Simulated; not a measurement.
# Ca2C2O6, r2SCANh: a self-consistent calculation at fixed positions

Program: an electronic-structure code (development build), plane waves with its own PAW datasets. The cell is strained, with displaced atoms. It was generated, and needn't be a real material.

## Input

Lengths are in Å, energies in eV and positions fractional. Keys for the starting density, mixing and convergence are left out.

```yaml
crystal:
  lattice:
    - [5.071451, -0.004237, -0.005434]
    - [-2.539395, 4.359892, 4.0e-06]
    - [-2.543268, 1.451067, 5.857392]
  atoms:
    - { symbol: Ca, position: [0.014913, 0.997148, 0.009147] }
    - { symbol: Ca, position: [0.523178, 0.525084, 0.494544] }
    - { symbol: C, position: [0.25134, 0.746365, 0.751227] }
    - { symbol: C, position: [0.727518, 0.203274, 0.249438] }
    - { symbol: O, position: [0.543401, 0.775698, 0.755927] }
    - { symbol: O, position: [0.277646, 0.024526, 0.739547] }
    - { symbol: O, position: [0.01605, 0.537152, 0.743847] }
    - { symbol: O, position: [0.522055, 0.263704, 0.258632] }
    - { symbol: O, position: [0.761201, 0.991873, 0.242086] }
    - { symbol: O, position: [0.980047, 0.487207, 0.23966] }
kpoints:
  mp_grid: { grid: [3, 3, 2], shift: [0, 0, 0] }
magnetization:
  spin_polarized: false
scf:
  occupations: { method: fermi_dirac }
hamiltonian:
  pseudopotentials: { kind: paw }
  xc: r2scanh
basis:
  ecutwfc: 500
```

## Result

The hybrid ran on the mesh above. Its free energy and density were then corrected to a 4×4×3 mesh, by adding the change that an r2SCAN run showed between the two meshes.

- Free energy: -7563.0563 eV per cell, -756.3056 eV per atom (its zero depends on the PAW datasets)
- Valence electrons: 64
- k-points at the start of the run: 10
- Spin: not polarised

Electrons near each atom are the smooth valence density's integral over a sphere (radii in Å: Ca 1.40, C 1.06, O 0.95). The spheres may overlap, only waves up to 11 Å⁻¹ are summed, and the values aren't ionic charges.

| Atom | Electrons |
|---|---|
| Ca 1 | 8.41 |
| Ca 2 | 8.42 |
| C 3 | 6.24 |
| C 4 | 6.31 |
| O 5 | 5.86 |
| O 6 | 5.97 |
| O 7 | 6.26 |
| O 8 | 6.06 |
| O 9 | 6.18 |
| O 10 | 5.93 |

Long-wave Fourier components of the smooth valence density, as the integral over the cell of the density times exp(-iG·r), in electrons:

| h k l | d, Å | Re | Im |
|---|---|---|---|
| 0 0 1 | 5.856 | -0.01 | -0.70 |
| 1 -1 -1 | 4.257 | -0.84 | 0.66 |
| 1 0 0 | 4.248 | -0.75 | 2.66 |
| 0 1 0 | 4.231 | 1.25 | 1.56 |
| 1 0 -1 | 3.924 | -1.94 | 0.14 |
| 1 -1 0 | 3.922 | -0.93 | -1.24 |
| 0 1 1 | 3.902 | -2.42 | 0.13 |
| 1 -1 -2 | 3.106 | 24.0 | -0.74 |
| 1 0 1 | 3.098 | 25.2 | -1.67 |
| 0 1 -1 | 3.095 | 24.8 | -0.86 |
| 0 0 2 | 2.928 | -19.7 | -1.39 |
| 1 0 -2 | 2.744 | 0.86 | 0.96 |
| 1 -1 1 | 2.741 | 0.48 | -0.12 |
| 0 1 2 | 2.733 | -0.77 | -0.39 |

This state isn't known to be the ground state.
